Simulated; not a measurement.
# Pb2Ag2Br2O2, BLYP: a self-consistent calculation at fixed positions

Program: an electronic-structure code (development build), plane waves with its own PAW datasets. The cell matches entry 1509154 of the Crystallography Open Database, at 0.982 times its volume per atom.

## Input

Lengths are in Å, energies in eV and positions fractional. Keys for the starting density, mixing and convergence are left out.

```yaml
crystal:
  lattice:
    - [3.957236, 0.0, 0.0]
    - [0.0, 3.957236, 0.0]
    - [0.0, 0.0, 11.003919]
  atoms:
    - { symbol: Pb, position: [0.25, 0.25, 0.8912] }
    - { symbol: Pb, position: [0.75, 0.75, 0.1088] }
    - { symbol: Ag, position: [0.25, 0.25, 0.3447] }
    - { symbol: Ag, position: [0.75, 0.75, 0.6553] }
    - { symbol: Br, position: [0.25, 0.25, 0.596] }
    - { symbol: Br, position: [0.75, 0.75, 0.404] }
    - { symbol: O, position: [0.75, 0.25, 0.0] }
    - { symbol: O, position: [0.25, 0.75, 0.0] }
kpoints:
  mp_grid: { grid: [5, 5, 2], shift: [0.5, 0.5, 0.0] }
magnetization:
  spin_polarized: false
scf:
  occupations: { method: fermi_dirac }
  lower_state_search: "off"
hamiltonian:
  pseudopotentials: { kind: paw }
  xc: blyp
basis:
  ecutwfc: 420
```

## Result

- Free energy: -45808.4280 eV per cell, -5726.0535 eV per atom (its zero depends on the PAW datasets)
- Energy extrapolated to zero smearing: -45808.4270 eV per cell
- Valence electrons: 92
- k-points at the start of the run: 12
- Spin: not polarised

Electrons near each atom are the smooth valence density's integral over a sphere (radii in Å: Pb 1.40, Ag 1.40, Br 1.40, O 0.95). The spheres may overlap, only waves up to 11 Å⁻¹ are summed, and the values aren't ionic charges.

| Atom | Electrons |
|---|---|
| Pb 1 | 12.02 |
| Pb 2 | 12.02 |
| Ag 3 | 17.88 |
| Ag 4 | 17.88 |
| Br 5 | 6.13 |
| Br 6 | 6.13 |
| O 7 | 5.66 |
| O 8 | 5.66 |

Long-wave Fourier components of the smooth valence density, as its integral over the cell times exp(-iG·r), in electrons:

| h k l | d, Å | Re | Im |
|---|---|---|---|
| 0 0 1 | 11.004 | 0.93 | 0.00 |
| 0 0 2 | 5.502 | 7.26 | 0.00 |
| 0 1 1 | 3.724 | -7.77 | 0.00 |
| 0 1 -1 | 3.724 | 7.77 | 0.00 |
| 1 0 1 | 3.724 | -7.77 | 0.00 |
| 1 0 -1 | 3.724 | 7.77 | 0.00 |
| 0 0 3 | 3.668 | 31.5 | 0.00 |
| 0 1 2 | 3.213 | 34.3 | 0.00 |
| 0 1 -2 | 3.213 | -34.3 | 0.00 |
| 1 0 2 | 3.213 | 34.3 | 0.00 |
| 1 0 -2 | 3.213 | -34.3 | 0.00 |
| 1 1 0 | 2.798 | -34.3 | 0.00 |
| 1 -1 0 | 2.798 | 34.3 | 0.00 |
| 0 0 4 | 2.751 | -24.9 | 0.00 |

This state isn't known to be the ground state.
